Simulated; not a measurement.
# Eu2Ni2Co4, r2SCAN: a self-consistent calculation at fixed positions

Program: an electronic-structure code (development build), plane waves with its own PAW datasets. The cell is a known structure type with other elements put in, at an estimated volume. It was generated, and needn't be a real material.

## Input

Lengths are in Å, energies in eV and positions fractional. Keys for the starting density, mixing and convergence are left out.

```yaml
crystal:
  lattice:
    - [3.86737032, 0.0, 0.0]
    - [1.93368516, -4.68841538, 0.0]
    - [0.0, 0.0, -6.75952829]
  atoms:
    - { symbol: Eu, position: [0.0571, 0.8858, 0.75] }
    - { symbol: Eu, position: [0.9429, 0.1142, 0.25] }
    - { symbol: Ni, position: [0.77957, 0.44086, 0.75] }
    - { symbol: Ni, position: [0.22043, 0.55914, 0.25] }
    - { symbol: Co, position: [0.3454, 0.3092, 0.94632] }
    - { symbol: Co, position: [0.6546, 0.6908, 0.44632] }
    - { symbol: Co, position: [0.6546, 0.6908, 0.05368] }
    - { symbol: Co, position: [0.3454, 0.3092, 0.55368] }
kpoints:
  mp_grid: { grid: [5, 4, 3], shift: [0.5, 0.5, 0.5] }
magnetization:
  spin_polarized: true
scf:
  occupations: { method: fermi_dirac }
hamiltonian:
  pseudopotentials: { kind: paw }
  xc: r2scan
basis:
  ecutwfc: 500
```

## Result

- Free energy: -49775.5906 eV per cell, -6221.9488 eV per atom (its zero depends on the PAW datasets)
- Energy extrapolated to zero smearing: -49775.4008 eV per cell
- Valence electrons: 138
- k-points at the start of the run: 20
- Spin: collinear
- Total spin moment of the cell: about 6.2 μB

Electrons near each atom are the smooth valence density's integral over a sphere (radii in Å: Eu 1.40, Ni 1.38, Co 1.39). The spheres may overlap, only waves up to 11 Å⁻¹ are summed, and the values aren't ionic charges. The spin moments are the program's own, from other spheres that don't overlap.

| Atom | Electrons | Spin moment, μB |
|---|---|---|
| Eu 1 | 14.99 | 6.57 |
| Eu 2 | 14.99 | 6.57 |
| Ni 3 | 18.01 | -0.64 |
| Ni 4 | 18.01 | -0.64 |
| Co 5 | 16.62 | -1.87 |
| Co 6 | 16.62 | -1.87 |
| Co 7 | 16.62 | -1.87 |
| Co 8 | 16.62 | -1.87 |

Long-wave Fourier components of the smooth valence density, as its integral over the cell times exp(-iG·r), in electrons:

| h k l | d, Å | Re | Im |
|---|---|---|---|
| 0 1 0 | 4.688 | -31.6 | 0.00 |
| 0 1 1 | 3.852 | 12.8 | 0.00 |
| 0 1 -1 | 3.852 | -12.8 | 0.00 |
| 1 0 0 | 3.575 | -4.46 | 0.00 |
| 1 1 0 | 3.575 | -4.46 | 0.00 |
| 0 0 2 | 3.380 | -8.60 | 0.00 |
| 1 0 1 | 3.160 | -6.24 | 0.00 |
| 1 0 -1 | 3.160 | 6.24 | 0.00 |
| 1 1 1 | 3.160 | 6.24 | 0.00 |
| 1 1 -1 | 3.160 | -6.24 | 0.00 |
| 0 1 2 | 2.742 | -2.80 | 0.00 |
| 0 1 -2 | 2.742 | -2.80 | 0.00 |
| 1 0 2 | 2.456 | -38.9 | 0.00 |
| 1 0 -2 | 2.456 | -38.9 | 0.00 |

This state isn't known to be the ground state.
